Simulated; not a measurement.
# Sc6RhI2, PBE: a self-consistent calculation at fixed positions

Program: an electronic-structure code (development build), plane waves with its own PAW datasets. The cell is a known structure type with other elements put in, at an estimated volume. It was generated, and needn't be a real material.

## Input

Lengths are in Å, energies in eV and positions fractional. Keys for the starting density, mixing and convergence are left out.

```yaml
crystal:
  lattice:
    - [4.052722, 7.019516, 0.0]
    - [-4.052722, 7.019516, 0.0]
    - [0.0, 0.0, 4.030563]
  atoms:
    - { symbol: Sc, position: [0.242, 0.758, 0.0] }
    - { symbol: Sc, position: [0.758, 0.0, 0.0] }
    - { symbol: Sc, position: [0.0, 0.242, 0.0] }
    - { symbol: Sc, position: [0.6068, 0.3932, 0.5] }
    - { symbol: Sc, position: [0.3932, 0.0, 0.5] }
    - { symbol: Sc, position: [0.0, 0.6068, 0.5] }
    - { symbol: Rh, position: [0.0, 0.0, 0.5] }
    - { symbol: I, position: [0.3333, 0.3334, 0.0] }
    - { symbol: I, position: [0.6667, 0.6666, 0.0] }
kpoints:
  mp_grid: { grid: [3, 3, 5], shift: [0.0, 0.0, 0.5] }
magnetization:
  spin_polarized: false
scf:
  occupations: { method: cold, width: 0.0569 }
  lower_state_search: "off"
hamiltonian:
  pseudopotentials: { kind: paw }
  xc: pbe
basis:
  ecutwfc: 420
```

## Result

- Free energy: -34246.9473 eV per cell, -3805.2164 eV per atom (its zero depends on the PAW datasets)
- Energy extrapolated to zero smearing: -34246.9500 eV per cell
- Valence electrons: 117
- k-points at the start of the run: 12
- Spin: not polarised

Electrons near each atom are the smooth valence density's integral over a sphere (radii in Å: Sc 1.40, Rh 1.40, I 1.40). The spheres may overlap, only waves up to 11 Å⁻¹ are summed, and the values aren't ionic charges.

| Atom | Electrons |
|---|---|
| Sc 1 | 9.45 |
| Sc 2 | 9.45 |
| Sc 3 | 9.45 |
| Sc 4 | 9.37 |
| Sc 5 | 9.37 |
| Sc 6 | 9.37 |
| Rh 7 | 16.18 |
| I 8 | 15.12 |
| I 9 | 15.12 |

Long-wave Fourier components of the smooth valence density, as its integral over the cell times exp(-iG·r), in electrons:

| h k l | d, Å | Re | Im |
|---|---|---|---|
| 0 1 0 | 7.019 | 5.73 | 0.00 |
| 1 0 0 | 7.019 | 5.75 | 0.00 |
| 1 1 0 | 7.019 | 5.75 | 0.00 |
| 1 2 0 | 4.053 | 20.4 | -2.51 |
| 1 -1 0 | 4.053 | 20.4 | -2.51 |
| 2 1 0 | 4.053 | 20.4 | 2.51 |
| 0 0 1 | 4.031 | 11.6 | 0.00 |
| 0 2 0 | 3.510 | 3.87 | 0.00 |
| 2 0 0 | 3.510 | 3.85 | 0.00 |
| 2 2 0 | 3.510 | 3.85 | 0.00 |
| 0 1 1 | 3.495 | -11.6 | 0.00 |
| 0 1 -1 | 3.495 | -11.6 | 0.00 |
| 1 0 1 | 3.495 | -11.5 | 0.00 |
| 1 0 -1 | 3.495 | -11.5 | 0.00 |

This state isn't known to be the ground state.
